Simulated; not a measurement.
# Bi6B2, r2SCAN: a self-consistent calculation at fixed positions

Program: an electronic-structure code (development build), plane waves with its own PAW datasets. The cell is a known structure type with other elements put in, then strained and with its atoms displaced. It was generated, and needn't be a real material.

## Input

Lengths are in Å, energies in eV and positions fractional. Keys for the starting density, mixing and convergence are left out.

```yaml
crystal:
  lattice:
    - [5.706898, 0.054851, -0.044423]
    - [0.054851, 5.785864, -0.021101]
    - [-0.044423, -0.021101, 5.58101]
  atoms:
    - { symbol: Bi, position: [0.239806, 0.971318, 0.481556] }
    - { symbol: Bi, position: [0.442907, 0.80571, 0.903583] }
    - { symbol: Bi, position: [0.732567, 0.063152, 0.450674] }
    - { symbol: Bi, position: [0.474169, 0.302948, 0.010377] }
    - { symbol: Bi, position: [0.950617, 0.539861, 0.768531] }
    - { symbol: Bi, position: [0.933604, 0.516506, 0.280276] }
    - { symbol: B, position: [0.047119, 0.048152, 0.956886] }
    - { symbol: B, position: [0.477827, 0.525308, 0.4853] }
kpoints:
  mp_grid: { grid: [3, 3, 3], shift: [0.0, 0.5, 0.0] }
magnetization:
  spin_polarized: false
scf:
  occupations: { method: gaussian, width: 0.0129 }
  lower_state_search: "off"
hamiltonian:
  pseudopotentials: { kind: paw }
  xc: r2scan
basis:
  ecutwfc: 500
```

## Result

- Free energy: -74768.2629 eV per cell, -9346.0329 eV per atom (its zero depends on the PAW datasets)
- Energy extrapolated to zero smearing: -74768.2626 eV per cell
- Valence electrons: 96
- k-points at the start of the run: 14
- Spin: not polarised

Electrons near each atom are the smooth valence density's integral over a sphere (radii in Å: Bi 1.40, B 1.15). The spheres may overlap, only waves up to 11 Å⁻¹ are summed, and the values aren't ionic charges.

| Atom | Electrons |
|---|---|
| Bi 1 | 12.96 |
| Bi 2 | 12.97 |
| Bi 3 | 12.91 |
| Bi 4 | 12.85 |
| Bi 5 | 12.93 |
| Bi 6 | 12.97 |
| B 7 | 2.18 |
| B 8 | 2.18 |

Long-wave Fourier components of the smooth valence density, as its integral over the cell times exp(-iG·r), in electrons:

| h k l | d, Å | Re | Im |
|---|---|---|---|
| 0 1 0 | 5.785 | -0.57 | 1.36 |
| 1 0 0 | 5.706 | -1.28 | 1.35 |
| 0 0 1 | 5.580 | -2.50 | 1.55 |
| 1 1 0 | 4.101 | -9.31 | -5.19 |
| 0 1 -1 | 4.031 | -6.64 | 0.48 |
| 1 -1 0 | 4.024 | -21.7 | -12.3 |
| 1 0 -1 | 4.021 | -19.3 | -1.42 |
| 0 1 1 | 4.002 | -23.2 | -1.53 |
| 1 0 1 | 3.959 | -9.43 | -8.07 |
| 1 1 -1 | 3.331 | -7.85 | 2.88 |
| 1 1 1 | 3.279 | 2.53 | 0.15 |
| 1 -1 -1 | 3.273 | 7.56 | 0.73 |
| 1 -1 1 | 3.255 | 2.47 | -2.68 |
| 0 2 0 | 2.893 | 16.8 | 0.59 |

This state isn't known to be the ground state.
